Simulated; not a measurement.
# F6K3V, r2SCAN: a self-consistent calculation at fixed positions

Program: an electronic-structure code (development build), plane waves with its own PAW datasets. The cell is disordered. It was generated, and needn't be a real material.

## Input

Lengths are in Å, energies in eV and positions fractional. Keys for the starting density, mixing and convergence are left out.

```yaml
crystal:
  lattice:
    - [5.976874, -0.516005, 0.189516]
    - [-0.417597, 6.032182, -0.910945]
    - [-0.532969, -0.098713, 5.109072]
  atoms:
    - { symbol: F, position: [0.098165, 0.814706, 0.677393] }
    - { symbol: F, position: [0.49477, 0.08102, 0.127166] }
    - { symbol: F, position: [0.254445, 0.471968, 0.399869] }
    - { symbol: F, position: [0.14571, 0.768293, 0.32059] }
    - { symbol: F, position: [0.116417, 0.127831, 0.546657] }
    - { symbol: F, position: [0.1089, 0.074637, 0.862224] }
    - { symbol: K, position: [0.260587, 0.509655, 0.907514] }
    - { symbol: V, position: [0.844207, 0.942679, 0.132126] }
    - { symbol: K, position: [0.520044, 0.979841, 0.612423] }
    - { symbol: K, position: [0.729663, 0.474741, 0.358049] }
kpoints:
  mp_grid: { grid: [3, 3, 4], shift: [0.5, 0.0, 0.0] }
magnetization:
  spin_polarized: false
scf:
  occupations: { method: fermi_dirac }
  lower_state_search: "off"
hamiltonian:
  pseudopotentials: { kind: paw }
  xc: r2scan
basis:
  ecutwfc: 500
```

## Result

- Free energy: -12396.0187 eV per cell, -1239.6019 eV per atom (its zero depends on the PAW datasets)
- Energy extrapolated to zero smearing: -12395.8699 eV per cell
- Valence electrons: 82
- k-points at the start of the run: 19
- Spin: not polarised

Electrons near each atom are the smooth valence density's integral over a sphere (radii in Å: F 0.96, K 1.40, V 1.40). The spheres may overlap, only waves up to 11 Å⁻¹ are summed, and the values aren't ionic charges.

| Atom | Electrons |
|---|---|
| F 1 | 6.64 |
| F 2 | 6.65 |
| F 3 | 6.67 |
| F 4 | 6.63 |
| F 5 | 6.64 |
| F 6 | 6.64 |
| K 7 | 7.88 |
| V 8 | 11.43 |
| K 9 | 7.85 |
| K 10 | 7.83 |

Long-wave Fourier components of the smooth valence density, as its integral over the cell times exp(-iG·r), in electrons:

| h k l | d, Å | Re | Im |
|---|---|---|---|
| 0 1 0 | 5.947 | 16.1 | 4.65 |
| 1 0 0 | 5.899 | 10.3 | -15.1 |
| 0 0 1 | 5.047 | -5.13 | -6.97 |
| 1 -1 0 | 4.601 | 4.25 | -0.83 |
| 0 1 -1 | 4.227 | 5.03 | -6.59 |
| 1 0 -1 | 4.035 | -13.5 | 2.87 |
| 1 1 0 | 3.869 | 5.17 | 13.3 |
| 1 0 1 | 3.662 | 11.0 | 8.91 |
| 0 1 1 | 3.555 | 8.73 | 3.93 |
| 1 -1 1 | 3.503 | 3.95 | 9.71 |
| 1 1 -1 | 3.373 | -10.8 | 10.5 |
| 1 -1 -1 | 3.306 | 6.11 | 3.91 |
| 0 2 0 | 2.973 | 22.7 | 0.04 |
| 2 0 0 | 2.949 | -6.00 | -14.4 |

This state isn't known to be the ground state.
